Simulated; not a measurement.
# In2Ag, r2SCAN: a self-consistent calculation at fixed positions

Program: an electronic-structure code (development build), plane waves with its own PAW datasets. The cell is a known structure type with other elements put in, then strained and with its atoms displaced. It was generated, and needn't be a real material.

## Input

Lengths are in Å, energies in eV and positions fractional. Keys for the starting density, mixing and convergence are left out.

```yaml
crystal:
  lattice:
    - [3.203696, 0.055401, 0.031245]
    - [0.055401, 3.202129, -0.040019]
    - [0.064466, -0.082568, 6.736371]
  atoms:
    - { symbol: In, position: [0.539192, 0.449316, 0.310676] }
    - { symbol: In, position: [0.439329, 0.48515, 0.688209] }
    - { symbol: Ag, position: [0.991987, 0.958783, 0.007948] }
kpoints:
  mp_grid: { grid: [6, 6, 3], shift: [0.0, 0.0, 0.0] }
magnetization:
  spin_polarized: false
scf:
  occupations: { method: fermi_dirac }
  lower_state_search: "off"
hamiltonian:
  pseudopotentials: { kind: paw }
  xc: r2scan
basis:
  ecutwfc: 500
```

## Result

- Free energy: -18827.3526 eV per cell, -6275.7842 eV per atom (its zero depends on the PAW datasets)
- Energy extrapolated to zero smearing: -18827.3355 eV per cell
- Valence electrons: 45
- k-points at the start of the run: 56
- Spin: not polarised

Electrons near each atom are the smooth valence density's integral over a sphere (radii in Å: In 1.40, Ag 1.40). The spheres may overlap, only waves up to 11 Å⁻¹ are summed, and the values aren't ionic charges.

| Atom | Electrons |
|---|---|
| In 1 | 11.51 |
| In 2 | 11.50 |
| Ag 3 | 18.00 |

Long-wave Fourier components of the smooth valence density, as its integral over the cell times exp(-iG·r), in electrons:

| h k l | d, Å | Re | Im |
|---|---|---|---|
| 0 0 1 | 6.734 | 8.76 | -0.90 |
| 0 0 2 | 3.367 | 1.69 | -1.45 |
| 1 0 0 | 3.202 | -1.93 | -0.36 |
| 0 1 0 | 3.200 | -2.73 | 0.15 |
| 0 1 -1 | 2.919 | 18.7 | 5.19 |
| 1 0 1 | 2.914 | 21.8 | 0.68 |
| 1 0 -1 | 2.869 | 13.2 | 1.29 |
| 0 1 1 | 2.862 | 15.7 | 3.34 |
| 0 1 -2 | 2.349 | 16.7 | 5.03 |
| 1 0 2 | 2.344 | 15.5 | -0.10 |
| 1 1 0 | 2.304 | 20.3 | 6.06 |
| 1 0 -2 | 2.297 | 19.9 | 2.10 |
| 0 1 2 | 2.291 | 18.5 | 3.44 |
| 0 0 3 | 2.245 | 19.6 | -1.34 |

This state isn't known to be the ground state.
